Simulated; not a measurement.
# YAl2Ga2, ωPBEh: a self-consistent calculation at fixed positions

Program: an electronic-structure code (development build), plane waves with its own PAW datasets. The cell is a known structure type with other elements put in, then strained and with its atoms displaced. It was generated, and needn't be a real material.

## Input

Lengths are in Å, energies in eV and positions fractional. Keys for the starting density, mixing and convergence are left out.

```yaml
crystal:
  lattice:
    - [4.253913, 0.065832, -0.010037]
    - [-2.069944, 3.690495, 0.009]
    - [-0.015775, 0.007226, 6.747577]
  atoms:
    - { symbol: "Y", position: [0.962294, 0.97281, 0.976079] }
    - { symbol: Al, position: [0.310367, 0.69594, 0.658536] }
    - { symbol: Al, position: [0.789427, 0.334341, 0.309787] }
    - { symbol: Ga, position: [0.346766, 0.691058, 0.226844] }
    - { symbol: Ga, position: [0.66395, 0.287118, 0.736818] }
kpoints:
  mp_grid: { grid: [3, 3, 2], shift: [0, 0, 0] }
magnetization:
  spin_polarized: false
scf:
  occupations: { method: fermi_dirac }
hamiltonian:
  pseudopotentials: { kind: paw }
  xc: wpbeh
basis:
  ecutwfc: 420
```

## Result

The hybrid ran on the mesh above. Its free energy and density were then corrected to a 5×5×3 mesh, by adding the change that a PBE run showed between the two meshes.

- Free energy: -12494.1746 eV per cell, -2498.8349 eV per atom (its zero depends on the PAW datasets)
- Valence electrons: 43
- k-points at the start of the run: 10
- Spin: not polarised

Electrons near each atom are the smooth valence density's integral over a sphere (radii in Å: Y 1.40, Al 1.40, Ga 1.40). The spheres may overlap, only waves up to 11 Å⁻¹ are summed, and the values aren't ionic charges.

| Atom | Electrons |
|---|---|
| Y 1 | 8.90 |
| Al 2 | 2.08 |
| Al 3 | 2.14 |
| Ga 4 | 12.29 |
| Ga 5 | 12.30 |

Long-wave Fourier components of the smooth valence density, as its integral over the cell times exp(-iG·r), in electrons:

| h k l | d, Å | Re | Im |
|---|---|---|---|
| 0 0 1 | 6.747 | 7.86 | 1.27 |
| 1 0 0 | 3.742 | -4.81 | 1.96 |
| 0 1 0 | 3.722 | -0.45 | 0.78 |
| 1 -1 0 | 3.644 | -8.06 | 2.11 |
| 0 0 2 | 3.374 | -14.1 | -2.81 |
| 1 0 -1 | 3.277 | 20.1 | -1.26 |
| 1 0 1 | 3.268 | -9.83 | 0.58 |
| 0 1 1 | 3.262 | 22.2 | 5.09 |
| 0 1 -1 | 3.256 | -11.4 | 0.68 |
| 1 -1 -1 | 3.213 | -8.06 | 2.43 |
| 1 -1 1 | 3.200 | 19.5 | 1.37 |
| 1 0 -2 | 2.510 | 13.6 | -2.93 |
| 0 1 2 | 2.502 | 9.46 | 3.56 |
| 1 0 2 | 2.502 | 11.3 | 3.69 |

This state isn't known to be the ground state.
